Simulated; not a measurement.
# Ag2O4Cu2, PBE with spin-orbit coupling: a self-consistent calculation at fixed positions

Program: an electronic-structure code (development build), plane waves with its own PAW datasets. The cell is a known structure type with other elements put in, at an estimated volume. It was generated, and needn't be a real material.

## Input

Lengths are in Å, energies in eV and positions fractional. Keys for the starting density, mixing and convergence are left out.

```yaml
crystal:
  lattice:
    - [1.55676067, 0.89879354, 6.34841311]
    - [-1.55676067, 2.69639075, 0.0]
    - [4.67028201, -0.89879354, -6.34841311]
  atoms:
    - { symbol: Ag, position: [0.0, 0.0, 0.0] }
    - { symbol: Ag, position: [0.5, 0.0, 0.5] }
    - { symbol: O, position: [0.2224, 0.8888, 0.8888] }
    - { symbol: O, position: [0.7224, 0.8888, 0.3888] }
    - { symbol: O, position: [0.2776, 0.1112, 0.6112] }
    - { symbol: O, position: [0.7776, 0.1112, 0.1112] }
    - { symbol: Cu, position: [0.0, 0.5, 0.5], spin: 1, spin_axis: [0.23594, 0.13622, 0.96217] }
    - { symbol: Cu, position: [0.5, 0.5, 0.0], spin: 1, spin_axis: [0.23594, 0.13622, 0.96217] }
kpoints:
  mp_grid: { grid: [4, 7, 4], shift: [0.0, 0.0, 0.0] }
magnetization:
  noncollinear: true
  spin_orbit: true
scf:
  occupations: { method: fermi_dirac, width: 0.1053 }
hamiltonian:
  pseudopotentials: { kind: paw_fr }
  xc: pbe
basis:
  ecutwfc: 420
```

## Result

- Free energy: -30699.0765 eV per cell, -3837.3846 eV per atom (its zero depends on the PAW datasets)
- Energy extrapolated to zero smearing: -30698.9853 eV per cell
- Valence electrons: 100
- k-points at the start of the run: 58
- Spin: spinor wavefunctions
- Total spin moment of the cell: about (0.1, 0.1, 2.9) μB

Electrons near each atom are the smooth valence density's integral over a sphere (radii in Å: Ag 1.40, O 0.95, Cu 1.40). The spheres may overlap, only waves up to 11 Å⁻¹ are summed, and the values aren't ionic charges. The spin moments are the program's own, under a smooth weight round each atom that overlaps its neighbours', so an atom can show some of a neighbour's spin and they needn't add up to the total.

| Atom | Electrons | Spin moment (x, y, z), μB |
|---|---|---|
| Ag 1 | 18.03 | 0.00, 0.00, 0.07 |
| Ag 2 | 18.03 | 0.00, 0.00, 0.07 |
| O 3 | 5.55 | 0.02, 0.01, 0.38 |
| O 4 | 5.55 | 0.02, 0.01, 0.38 |
| O 5 | 5.55 | 0.02, 0.01, 0.38 |
| O 6 | 5.55 | 0.02, 0.01, 0.38 |
| Cu 7 | 18.67 | 0.04, 0.02, 0.69 |
| Cu 8 | 18.67 | 0.04, 0.02, 0.69 |

Long-wave Fourier components of the smooth valence density, as the integral over the cell of the density times exp(-iG·r), in electrons:

| h k l | d, Å | Re | Im |
|---|---|---|---|
| 1 0 -1 | 6.348 | -12.4 | 0.00 |
| 2 0 -2 | 3.174 | 46.5 | 0.00 |
| 0 1 -2 | 2.670 | 8.09 | 0.00 |
| 0 1 0 | 2.670 | 8.09 | 0.00 |
| 1 0 1 | 2.670 | 8.09 | 0.00 |
| 1 1 -1 | 2.594 | 51.9 | 0.00 |
| 1 -1 1 | 2.594 | 51.9 | 0.00 |
| 0 0 2 | 2.594 | 51.9 | 0.00 |
| 1 -1 -1 | 2.346 | 32.1 | 0.00 |
| 1 1 -3 | 2.346 | 32.1 | 0.00 |
| 2 0 0 | 2.346 | 32.1 | 0.00 |
| 2 -1 0 | 2.201 | -17.9 | 0.00 |
| 2 1 -2 | 2.201 | -17.9 | 0.00 |
| 1 0 -3 | 2.201 | -17.9 | 0.00 |

This state isn't known to be the ground state.
